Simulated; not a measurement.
# Pb2Tl4Zr2Se8, PBE: a self-consistent calculation at fixed positions

Program: an electronic-structure code (development build), plane waves with its own PAW datasets. The cell is a slab in vacuum. It was generated, and needn't be a real material.

## Input

Lengths are in Å, energies in eV and positions fractional. Keys for the starting density, mixing and convergence are left out.

```yaml
crystal:
  lattice:
    - [11.172531, 0.0, 0.0]
    - [-1.03408, -9.198908, 0.0]
    - [0.0, 0.0, 21.31097229]
  atoms:
    - { symbol: Pb, position: [0.19911, 0.711823, 0.59241839] }
    - { symbol: Pb, position: [0.308528, 0.969104, 0.40758161] }
    - { symbol: Tl, position: [0.253766, 0.21903, 0.56620366] }
    - { symbol: Tl, position: [0.935327, 0.367302, 0.47907121] }
    - { symbol: Tl, position: [0.300906, 0.408468, 0.41299976] }
    - { symbol: Tl, position: [0.60019, 0.276532, 0.5199544] }
    - { symbol: Zr, position: [0.958638, 0.859293, 0.47053028] }
    - { symbol: Zr, position: [0.591023, 0.778899, 0.5291052] }
    - { symbol: Se, position: [0.112005, 0.126191, 0.41942875] }
    - { symbol: Se, position: [0.791166, 0.614004, 0.49639783] }
    - { symbol: Se, position: [0.432132, 0.55567, 0.5640003] }
    - { symbol: Se, position: [0.739337, 0.016291, 0.4933196] }
    - { symbol: Se, position: [0.037389, 0.937487, 0.58694469] }
    - { symbol: Se, position: [0.115802, 0.668069, 0.44807366] }
    - { symbol: Se, position: [0.515686, 0.769967, 0.41184774] }
    - { symbol: Se, position: [0.421129, 0.003445, 0.5552285] }
kpoints:
  mp_grid: { grid: [2, 2, 1], shift: [0.0, 0.0, 0.0] }
magnetization:
  spin_polarized: false
scf:
  occupations: { method: fermi_dirac }
hamiltonian:
  pseudopotentials: { kind: paw }
  xc: pbe
basis:
  ecutwfc: 420
efield:
  axis: 3
  dipole_correction: true
```

## Result

- Free energy: -121716.1117 eV per cell, -7607.2570 eV per atom (its zero depends on the PAW datasets)
- Energy extrapolated to zero smearing: -121716.0809 eV per cell
- Valence electrons: 232
- k-points at the start of the run: 4
- Spin: not polarised

Electrons near each atom are the smooth valence density's integral over a sphere (radii in Å: Pb 1.40, Tl 1.40, Zr 1.40, Se 1.40). The spheres may overlap, only waves up to 11 Å⁻¹ are summed, and the values aren't ionic charges.

| Atom | Electrons |
|---|---|
| Pb 1 | 11.77 |
| Pb 2 | 11.80 |
| Tl 3 | 11.14 |
| Tl 4 | 11.13 |
| Tl 5 | 11.10 |
| Tl 6 | 11.13 |
| Zr 7 | 9.71 |
| Zr 8 | 9.78 |
| Se 9 | 14.92 |
| Se 10 | 14.95 |
| Se 11 | 14.93 |
| Se 12 | 14.95 |
| Se 13 | 14.90 |
| Se 14 | 14.90 |
| Se 15 | 14.89 |
| Se 16 | 14.87 |

Long-wave Fourier components of the smooth valence density, as its integral over the cell times exp(-iG·r), in electrons:

| h k l | d, Å | Re | Im |
|---|---|---|---|
| 0 0 1 | 21.311 | -211 | -3.88 |
| 1 0 0 | 11.103 | -3.88 | -33.2 |
| 0 0 2 | 10.655 | 157 | 5.57 |
| 1 0 1 | 9.847 | 2.02 | 20.1 |
| 1 0 -1 | 9.847 | 4.46 | 26.8 |
| 0 1 0 | 9.199 | 24.7 | 32.2 |
| 0 1 1 | 8.446 | -22.9 | -28.2 |
| 0 1 -1 | 8.446 | -19.1 | -28.7 |
| 1 0 2 | 7.688 | -0.12 | 11.8 |
| 1 0 -2 | 7.688 | -2.92 | -7.53 |
| 1 -1 0 | 7.508 | 12.6 | -1.37 |
| 0 0 3 | 7.104 | -86.3 | -4.08 |
| 1 -1 1 | 7.081 | -1.18 | 1.97 |
| 1 -1 -1 | 7.081 | -19.3 | 1.32 |

This state isn't known to be the ground state.
